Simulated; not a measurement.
# BaSnAg2Se4, a composed functional: a self-consistent calculation at fixed positions

Program: an electronic-structure code (development build), plane waves with its own PAW datasets. The cell is strained, with displaced atoms. It was generated, and needn't be a real material.

## Input

Lengths are in Å, energies in eV and positions fractional. Keys for the starting density, mixing and convergence are left out.

```yaml
crystal:
  lattice:
    - [-3.497283, 3.689522, 4.100231]
    - [3.46687, -3.715725, 4.097844]
    - [3.46007, 3.680417, -4.1238]
  atoms:
    - { symbol: Ba, position: [0.998655, 0.002441, 0.995795] }
    - { symbol: Sn, position: [0.502152, 0.495553, 0.985301] }
    - { symbol: Ag, position: [0.672401, 0.181572, 0.497666] }
    - { symbol: Ag, position: [0.305602, 0.819901, 0.529983] }
    - { symbol: Se, position: [0.52696, 0.528436, 0.379419] }
    - { symbol: Se, position: [0.135855, 0.140386, 0.617736] }
    - { symbol: Se, position: [0.470586, 0.865462, 0.991657] }
    - { symbol: Se, position: [0.876559, 0.485301, 0.994495] }
kpoints:
  mp_grid: { grid: [4, 4, 4], shift: [0.0, 0.0, 0.0] }
magnetization:
  spin_polarized: false
scf:
  occupations: { method: tetrahedron }
  lower_state_search: "off"
hamiltonian:
  pseudopotentials: { kind: paw }
  xc: { exchange: { rpw86: 0.67, b88: 0.33 }, correlation: pbe }
basis:
  ecutwfc: 420
```

## Result

- Free energy: -49299.3699 eV per cell, -6162.4212 eV per atom (its zero depends on the PAW datasets)
- Valence electrons: 126
- k-points at the start of the run: 36
- Spin: not polarised

Electrons near each atom are the smooth valence density's integral over a sphere (radii in Å: Ba 1.40, Sn 1.40, Ag 1.40, Se 1.40). The spheres may overlap, only waves up to 11 Å⁻¹ are summed, and the values aren't ionic charges.

| Atom | Electrons |
|---|---|
| Ba 1 | 7.33 |
| Sn 2 | 12.60 |
| Ag 3 | 18.05 |
| Ag 4 | 18.06 |
| Se 5 | 15.14 |
| Se 6 | 15.25 |
| Se 7 | 15.18 |
| Se 8 | 15.17 |

Long-wave Fourier components of the smooth valence density, as its integral over the cell times exp(-iG·r), in electrons:

| h k l | d, Å | Re | Im |
|---|---|---|---|
| 0 1 -1 | 5.498 | -25.2 | -0.57 |
| 1 0 0 | 5.463 | -26.5 | -1.68 |
| 1 0 -1 | 5.311 | -3.45 | 0.64 |
| 0 1 0 | 5.271 | -0.29 | 0.38 |
| 1 -1 0 | 5.073 | -8.85 | -2.43 |
| 0 0 1 | 5.022 | -7.38 | 4.99 |
| 1 1 -1 | 4.099 | -35.0 | -2.14 |
| 1 -1 1 | 3.685 | 5.22 | -1.22 |
| 1 -1 -1 | 3.463 | 4.73 | 3.63 |
| 1 1 -2 | 3.191 | 25.5 | -27.7 |
| 2 0 -1 | 3.190 | 31.0 | 37.7 |
| 0 2 -1 | 3.187 | 30.7 | 33.9 |
| 1 1 0 | 3.160 | 25.0 | -32.1 |
| 1 -2 1 | 3.037 | 7.23 | 24.5 |

This state isn't known to be the ground state.
